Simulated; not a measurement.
# HgTm, LDA: a self-consistent calculation at fixed positions

Program: an electronic-structure code (development build), plane waves with its own PAW datasets. The cell is a known structure type with other elements put in, at an estimated volume. It was generated, and needn't be a real material.

## Input

Lengths are in Å, energies in eV and positions fractional. Keys for the starting density, mixing and convergence are left out.

```yaml
crystal:
  lattice:
    - [3.546133, 0.0, 0.0]
    - [0.0, 3.546133, 0.0]
    - [0.0, 0.0, 2.993426]
  atoms:
    - { symbol: Hg, position: [0.5, 0.5, 0.5] }
    - { symbol: Tm, position: [0.0, 0.0, 0.0] }
kpoints:
  mp_grid: { grid: [5, 5, 6], shift: [0.0, 0.0, 0.5] }
magnetization:
  spin_polarized: false
scf:
  occupations: { method: fermi_dirac }
  lower_state_search: "off"
hamiltonian:
  pseudopotentials: { kind: paw }
  xc: lda
basis:
  ecutwfc: 420
```

## Result

- Free energy: -26205.3655 eV per cell, -13102.6828 eV per atom (its zero depends on the PAW datasets)
- Energy extrapolated to zero smearing: -26205.2120 eV per cell
- Valence electrons: 43
- k-points at the start of the run: 18
- Spin: not polarised

Electrons near each atom are the smooth valence density's integral over a sphere (radii in Å: Hg 1.40, Tm 1.40). The spheres may overlap, only waves up to 11 Å⁻¹ are summed, and the values aren't ionic charges.

| Atom | Electrons |
|---|---|
| Hg 1 | 18.97 |
| Tm 2 | 21.22 |

Long-wave Fourier components of the smooth valence density, as the integral over the cell of the density times exp(-iG·r), in electrons:

| h k l | d, Å | Re | Im |
|---|---|---|---|
| 0 1 0 | 3.546 | 3.13 | 0.00 |
| 1 0 0 | 3.546 | 3.13 | 0.00 |
| 0 0 1 | 2.993 | 3.28 | 0.00 |
| 1 1 0 | 2.507 | 24.5 | 0.00 |
| 1 -1 0 | 2.507 | 24.5 | 0.00 |
| 0 1 1 | 2.287 | 22.4 | 0.00 |
| 0 1 -1 | 2.287 | 22.4 | 0.00 |
| 1 0 1 | 2.287 | 22.4 | 0.00 |
| 1 0 -1 | 2.287 | 22.4 | 0.00 |
| 1 1 1 | 1.922 | 4.06 | 0.00 |
| 1 1 -1 | 1.922 | 4.06 | 0.00 |
| 1 -1 1 | 1.922 | 4.06 | 0.00 |
| 1 -1 -1 | 1.922 | 4.06 | 0.00 |
| 0 2 0 | 1.773 | 16.4 | 0.00 |

This state isn't known to be the ground state. Spin polarisation was switched off, and a magnetic state may lie much lower.
